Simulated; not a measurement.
# BeF6Rh, r2SCAN0: a self-consistent calculation at fixed positions

Program: an electronic-structure code (development build), plane waves with its own PAW datasets. The cell is a known structure type with other elements put in, at an estimated volume. It was generated, and needn't be a real material.

## Input

Lengths are in Å, energies in eV and positions fractional. Keys for the starting density, mixing and convergence are left out.

```yaml
crystal:
  lattice:
    - [2.368681, 4.102673, 0.0]
    - [-2.368681, 4.102673, 0.0]
    - [0.0, -2.735113, 4.288785]
  atoms:
    - { symbol: Be, position: [0.5, 0.5, 0.5] }
    - { symbol: F, position: [0.239, 0.619, 0.76] }
    - { symbol: F, position: [0.902, 0.239, 0.76] }
    - { symbol: F, position: [0.619, 0.902, 0.76] }
    - { symbol: F, position: [0.761, 0.381, 0.24] }
    - { symbol: F, position: [0.098, 0.761, 0.24] }
    - { symbol: F, position: [0.381, 0.098, 0.24] }
    - { symbol: Rh, position: [0.0, 0.0, 0.0] }
kpoints:
  mp_grid: { grid: [3, 3, 3], shift: [0, 0, 0] }
magnetization:
  spin_polarized: false
scf:
  occupations: { method: methfessel_paxton, width: 0.2326 }
hamiltonian:
  pseudopotentials: { kind: paw }
  xc: r2scan0
basis:
  ecutwfc: 500
```

## Result

The hybrid ran on the mesh above. Its free energy and density were then corrected to a 5×5×4 mesh, by adding the change that an r2SCAN run showed between the two meshes.

- Free energy: -11360.8942 eV per cell, -1420.1118 eV per atom (its zero depends on the PAW datasets)
- Valence electrons: 61
- k-points at the start of the run: 6
- Spin: not polarised

Electrons near each atom are the smooth valence density's integral over a sphere (radii in Å: Be 1.31, F 0.96, Rh 1.40). The spheres may overlap, only waves up to 11 Å⁻¹ are summed, and the values aren't ionic charges.

| Atom | Electrons |
|---|---|
| Be 1 | 1.82 |
| F 2 | 6.85 |
| F 3 | 6.85 |
| F 4 | 6.85 |
| F 5 | 6.85 |
| F 6 | 6.85 |
| F 7 | 6.85 |
| Rh 8 | 18.47 |

Long-wave Fourier components of the smooth valence density, as its integral over the cell times exp(-iG·r), in electrons:

| h k l | d, Å | Re | Im |
|---|---|---|---|
| 0 0 1 | 4.289 | 14.5 | 0.00 |
| 1 0 0 | 3.909 | 13.5 | 0.00 |
| 0 1 0 | 3.909 | 13.5 | 0.00 |
| 1 1 -1 | 3.909 | 13.5 | 0.00 |
| 1 0 -1 | 3.459 | 15.0 | 0.00 |
| 0 1 -1 | 3.459 | 15.0 | 0.00 |
| 1 1 0 | 3.459 | 15.0 | 0.00 |
| 0 1 1 | 2.531 | 6.58 | 0.00 |
| 1 0 1 | 2.531 | 6.58 | 0.00 |
| 1 1 -2 | 2.531 | 6.58 | 0.00 |
| 1 -1 0 | 2.369 | -5.28 | 0.00 |
| 2 1 -1 | 2.369 | -5.28 | 0.00 |
| 1 2 -1 | 2.369 | -5.28 | 0.00 |
| 0 1 -2 | 2.180 | 6.53 | 0.00 |

This state isn't known to be the ground state.
